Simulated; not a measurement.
# Se8Br4, r2SCAN: a self-consistent calculation at fixed positions

Program: an electronic-structure code (development build), plane waves with its own PAW datasets. The cell is a known structure type with other elements put in, at an estimated volume. It was generated, and needn't be a real material.

## Input

Lengths are in Å, energies in eV and positions fractional. Keys for the starting density, mixing and convergence are left out.

```yaml
crystal:
  lattice:
    - [7.280955, 0.0, 0.0]
    - [-3.463397, 6.263605, 0.0]
    - [-0.231655, -2.271233, 6.927467]
  atoms:
    - { symbol: Se, position: [0.36, 0.4875, 0.2228] }
    - { symbol: Se, position: [0.64, 0.5125, 0.7772] }
    - { symbol: Br, position: [0.302, 0.3038, 0.4937] }
    - { symbol: Br, position: [0.698, 0.6962, 0.5063] }
    - { symbol: Se, position: [0.362, 0.983, 0.222] }
    - { symbol: Se, position: [0.638, 0.017, 0.778] }
    - { symbol: Se, position: [0.1221, 0.9893, 0.7089] }
    - { symbol: Se, position: [0.8779, 0.0107, 0.2911] }
    - { symbol: Se, position: [0.1221, 0.4893, 0.7089] }
    - { symbol: Se, position: [0.8779, 0.5107, 0.2911] }
    - { symbol: Br, position: [0.3027, 0.7474, 0.4943] }
    - { symbol: Br, position: [0.6973, 0.2526, 0.5057] }
kpoints:
  mp_grid: { grid: [3, 3, 3], shift: [0.0, 0.0, 0.0] }
magnetization:
  spin_polarized: false
scf:
  occupations: { method: fermi_dirac }
  lower_state_search: "off"
hamiltonian:
  pseudopotentials: { kind: paw }
  xc: r2scan
basis:
  ecutwfc: 500
```

## Result

- Free energy: -54981.6305 eV per cell, -4581.8025 eV per atom (its zero depends on the PAW datasets)
- Energy extrapolated to zero smearing: -54981.4492 eV per cell
- Valence electrons: 156
- k-points at the start of the run: 14
- Spin: not polarised

Electrons near each atom are the smooth valence density's integral over a sphere (radii in Å: Se 1.40, Br 1.40). The spheres may overlap, only waves up to 11 Å⁻¹ are summed, and the values aren't ionic charges.

| Atom | Electrons |
|---|---|
| Se 1 | 14.82 |
| Se 2 | 14.82 |
| Br 3 | 6.10 |
| Br 4 | 6.10 |
| Se 5 | 14.71 |
| Se 6 | 14.71 |
| Se 7 | 14.69 |
| Se 8 | 14.69 |
| Se 9 | 14.77 |
| Se 10 | 14.77 |
| Br 11 | 6.06 |
| Br 12 | 6.06 |

Long-wave Fourier components of the smooth valence density, as its integral over the cell times exp(-iG·r), in electrons:

| h k l | d, Å | Re | Im |
|---|---|---|---|
| 0 0 1 | 6.928 | -27.9 | 0.00 |
| 1 0 0 | 6.262 | -2.61 | 0.00 |
| 1 -1 0 | 6.155 | -0.14 | 0.00 |
| 0 1 0 | 5.952 | -3.63 | 0.00 |
| 0 1 -1 | 5.427 | 2.96 | 0.00 |
| 1 0 -1 | 5.142 | -4.57 | 0.00 |
| 1 -1 1 | 4.961 | 0.05 | 0.00 |
| 1 -1 -1 | 4.310 | -1.66 | 0.00 |
| 1 0 1 | 4.270 | -14.6 | 0.00 |
| 0 1 1 | 3.947 | 3.58 | 0.00 |
| 2 -1 0 | 3.638 | 3.64 | 0.00 |
| 1 1 -1 | 3.574 | -1.13 | 0.00 |
| 1 1 0 | 3.512 | 1.52 | 0.00 |
| 0 1 -2 | 3.506 | -2.51 | 0.00 |

This state isn't known to be the ground state.
